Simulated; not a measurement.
# Sr3V2O7, PBE: a self-consistent calculation at fixed positions

Program: an electronic-structure code (development build), plane waves with its own PAW datasets. The cell matches entry 7228252 of the Crystallography Open Database, at 1.013 times its volume per atom.

## Input

Lengths are in Å, energies in eV and positions fractional. Keys for the starting density, mixing and convergence are left out.

```yaml
crystal:
  lattice:
    - [0.0, 3.85558, 0.0]
    - [3.85558, 0.0, 0.0]
    - [1.92779, 1.92779, -10.174755]
  atoms:
    - { symbol: Sr, position: [0.5, 0.5, 0.0] }
    - { symbol: Sr, position: [0.31578, 0.31578, 0.36844] }
    - { symbol: Sr, position: [0.68422, 0.68422, 0.63156] }
    - { symbol: V, position: [0.0963, 0.0963, 0.8074] }
    - { symbol: V, position: [0.9037, 0.9037, 0.1926] }
    - { symbol: O, position: [0.0, 0.0, 0.0] }
    - { symbol: O, position: [0.1932, 0.1932, 0.6136] }
    - { symbol: O, position: [0.8068, 0.8068, 0.3864] }
    - { symbol: O, position: [0.5949, 0.0949, 0.8102] }
    - { symbol: O, position: [0.0949, 0.5949, 0.8102] }
    - { symbol: O, position: [0.4051, 0.9051, 0.1898] }
    - { symbol: O, position: [0.9051, 0.4051, 0.1898] }
kpoints:
  mp_grid: { grid: [5, 5, 2], shift: [0.0, 0.0, 0.5] }
magnetization:
  spin_polarized: false
scf:
  occupations: { method: fermi_dirac }
  lower_state_search: "off"
hamiltonian:
  pseudopotentials: { kind: paw }
  xc: pbe
basis:
  ecutwfc: 420
```

## Result

- Free energy: -20445.2624 eV per cell, -1703.7719 eV per atom (its zero depends on the PAW datasets)
- Energy extrapolated to zero smearing: -20445.1797 eV per cell
- Valence electrons: 98
- k-points at the start of the run: 15
- Spin: not polarised

Electrons near each atom are the smooth valence density's integral over a sphere (radii in Å: Sr 1.40, V 1.40, O 0.95). The spheres may overlap, only waves up to 11 Å⁻¹ are summed, and the values aren't ionic charges.

| Atom | Electrons |
|---|---|
| Sr 1 | 8.08 |
| Sr 2 | 8.11 |
| Sr 3 | 8.11 |
| V 4 | 13.36 |
| V 5 | 13.36 |
| O 6 | 5.71 |
| O 7 | 5.65 |
| O 8 | 5.65 |
| O 9 | 5.74 |
| O 10 | 5.74 |
| O 11 | 5.74 |
| O 12 | 5.74 |

Long-wave Fourier components of the smooth valence density, as its integral over the cell times exp(-iG·r), in electrons:

| h k l | d, Å | Re | Im |
|---|---|---|---|
| 0 0 1 | 10.175 | 11.1 | 0.00 |
| 0 0 2 | 5.087 | -19.0 | 0.00 |
| 0 1 0 | 3.788 | 13.5 | 0.00 |
| 0 1 1 | 3.788 | 13.5 | 0.00 |
| 1 0 0 | 3.788 | 13.5 | 0.00 |
| 1 0 1 | 3.788 | 13.5 | 0.00 |
| 0 0 3 | 3.392 | -9.27 | 0.00 |
| 0 1 2 | 3.352 | -3.25 | 0.00 |
| 0 1 -1 | 3.352 | -3.25 | 0.00 |
| 1 0 2 | 3.352 | -3.25 | 0.00 |
| 1 0 -1 | 3.352 | -3.25 | 0.00 |
| 0 1 3 | 2.799 | -14.4 | 0.00 |
| 0 1 -2 | 2.799 | -14.4 | 0.00 |
| 1 0 3 | 2.799 | -14.4 | 0.00 |

This state isn't known to be the ground state.
